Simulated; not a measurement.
# Ti2S4H2, r2SCAN: a self-consistent calculation at fixed positions

Program: an electronic-structure code (development build), plane waves with its own PAW datasets. The cell is a known structure type with other elements put in, at an estimated volume. It was generated, and needn't be a real material.

## Input

Lengths are in Å, energies in eV and positions fractional. Keys for the starting density, mixing and convergence are left out.

```yaml
crystal:
  lattice:
    - [3.40059914, 5.89000537, 0.0]
    - [-1.70029957, 2.94500269, 0.0]
    - [0.0, 0.0, 6.08342304]
  atoms:
    - { symbol: Ti, position: [0.0, 0.0, 0.0] }
    - { symbol: Ti, position: [0.5, 0.0, 0.0] }
    - { symbol: S, position: [0.166665, 0.33334, 0.238] }
    - { symbol: S, position: [0.666665, 0.33334, 0.238] }
    - { symbol: S, position: [0.333335, 0.66666, 0.762] }
    - { symbol: S, position: [0.833335, 0.66666, 0.762] }
    - { symbol: H, position: [0.0, 0.0, 0.5] }
    - { symbol: H, position: [0.5, 0.0, 0.5] }
kpoints:
  mp_grid: { grid: [3, 6, 3], shift: [0.0, 0.0, 0.5] }
magnetization:
  spin_polarized: true
scf:
  occupations: { method: fermi_dirac }
hamiltonian:
  pseudopotentials: { kind: paw }
  xc: r2scan
total_charge: -1
basis:
  ecutwfc: 500
```

## Result

- Free energy: -8660.3532 eV per cell, -1082.5441 eV per atom (its zero depends on the PAW datasets)
- Energy extrapolated to zero smearing: -8660.3062 eV per cell
- Valence electrons: 51
- k-points at the start of the run: 20
- Spin: collinear
- Total spin moment of the cell: about 1.9 μB

Electrons near each atom are the smooth valence density's integral over a sphere (radii in Å: Ti 1.40, S 1.32, H 0.66). The spheres may overlap, only waves up to 11 Å⁻¹ are summed, and the values aren't ionic charges. The spin moments are the program's own, from other spheres that don't overlap.

| Atom | Electrons | Spin moment, μB |
|---|---|---|
| Ti 1 | 11.15 | 0.12 |
| Ti 2 | 11.15 | 0.12 |
| S 3 | 5.49 | 0.05 |
| S 4 | 5.49 | 0.05 |
| S 5 | 5.49 | 0.05 |
| S 6 | 5.49 | 0.05 |
| H 7 | 0.49 | 0.64 |
| H 8 | 0.49 | 0.64 |

Long-wave Fourier components of the smooth valence density, as its integral over the cell times exp(-iG·r), in electrons:

| h k l | d, Å | Re | Im |
|---|---|---|---|
| 0 0 1 | 6.083 | 20.3 | 0.00 |
| 0 0 2 | 3.042 | 5.19 | 0.00 |
| 2 0 0 | 2.945 | 10.3 | 0.00 |
| 2 1 0 | 2.945 | 10.3 | 0.00 |
| 0 1 0 | 2.945 | 10.3 | 0.00 |
| 2 0 1 | 2.651 | 4.37 | 0.00 |
| 2 0 -1 | 2.651 | 18.7 | 0.00 |
| 2 1 1 | 2.651 | 18.7 | 0.00 |
| 2 1 -1 | 2.651 | 4.37 | 0.00 |
| 0 1 1 | 2.651 | 4.37 | 0.00 |
| 0 1 -1 | 2.651 | 18.7 | 0.00 |
| 2 0 2 | 2.116 | 12.4 | 0.00 |
| 2 0 -2 | 2.116 | 13.9 | 0.00 |
| 2 1 2 | 2.116 | 13.9 | 0.00 |

This state isn't known to be the ground state.
